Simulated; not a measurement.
# Tm2As2O8, r2SCAN: a self-consistent calculation at fixed positions

Program: an electronic-structure code (development build), plane waves with its own PAW datasets. The cell is a known structure type with other elements put in, then strained and with its atoms displaced. It was generated, and needn't be a real material.

## Input

Lengths are in Å, energies in eV and positions fractional. Keys for the starting density, mixing and convergence are left out.

```yaml
crystal:
  lattice:
    - [-3.310264, 3.281368, 3.110902]
    - [3.320029, -3.333787, 3.179246]
    - [3.440925, 3.464449, -3.168514]
  atoms:
    - { symbol: Tm, position: [0.982344, 0.995421, 0.974991] }
    - { symbol: Tm, position: [0.773375, 0.247988, 0.527532] }
    - { symbol: As, position: [0.484188, 0.495087, 0.015161] }
    - { symbol: As, position: [0.275076, 0.760819, 0.523549] }
    - { symbol: O, position: [0.469826, 0.296266, 0.183669] }
    - { symbol: O, position: [0.049839, 0.377291, 0.331712] }
    - { symbol: O, position: [0.15072, 0.297926, 0.838945] }
    - { symbol: O, position: [0.045982, 0.71028, 0.678362] }
    - { symbol: O, position: [0.278176, 0.955393, 0.309857] }
    - { symbol: O, position: [0.715684, 0.536789, 0.842761] }
    - { symbol: O, position: [0.640627, 0.929768, 0.665013] }
    - { symbol: O, position: [0.687596, 0.88989, 0.171626] }
kpoints:
  mp_grid: { grid: [4, 4, 4], shift: [0.5, 0.5, 0.5] }
magnetization:
  spin_polarized: false
scf:
  occupations: { method: fermi_dirac }
  lower_state_search: standard
hamiltonian:
  pseudopotentials: { kind: paw }
  xc: r2scan
basis:
  ecutwfc: 500
```

## Result

- Free energy: -40124.2006 eV per cell, -3343.6834 eV per atom (its zero depends on the PAW datasets)
- Energy extrapolated to zero smearing: -40123.8513 eV per cell
- Valence electrons: 124
- k-points at the start of the run: 32
- Spin: not polarised

Electrons near each atom are the smooth valence density's integral over a sphere (radii in Å: Tm 1.40, As 1.40, O 0.95). The spheres may overlap, only waves up to 11 Å⁻¹ are summed, and the values aren't ionic charges.

| Atom | Electrons |
|---|---|
| Tm 1 | 21.31 |
| Tm 2 | 21.17 |
| As 3 | 16.62 |
| As 4 | 15.81 |
| O 5 | 5.82 |
| O 6 | 5.78 |
| O 7 | 6.13 |
| O 8 | 5.81 |
| O 9 | 5.67 |
| O 10 | 5.75 |
| O 11 | 5.96 |
| O 12 | 5.75 |

Long-wave Fourier components of the smooth valence density, as its integral over the cell times exp(-iG·r), in electrons:

| h k l | d, Å | Re | Im |
|---|---|---|---|
| 0 0 1 | 4.868 | 0.99 | 5.99 |
| 1 -1 0 | 4.683 | 0.90 | 6.73 |
| 0 1 -1 | 4.638 | 6.97 | 4.57 |
| 0 1 0 | 4.612 | 8.53 | -7.17 |
| 1 0 -1 | 4.596 | 8.80 | -12.7 |
| 1 0 0 | 4.560 | 8.31 | 8.26 |
| 1 -1 -1 | 3.379 | 62.0 | -1.36 |
| 1 -1 1 | 3.371 | 60.2 | -3.57 |
| 1 1 -1 | 3.145 | 0.27 | 2.17 |
| 0 1 -2 | 2.770 | -1.56 | -2.18 |
| 1 0 -2 | 2.763 | -3.72 | -7.16 |
| 0 1 1 | 2.753 | -3.02 | 0.30 |
| 1 0 1 | 2.740 | -5.07 | 6.70 |
| 1 -2 1 | 2.703 | -1.27 | 3.30 |

This state isn't known to be the ground state.
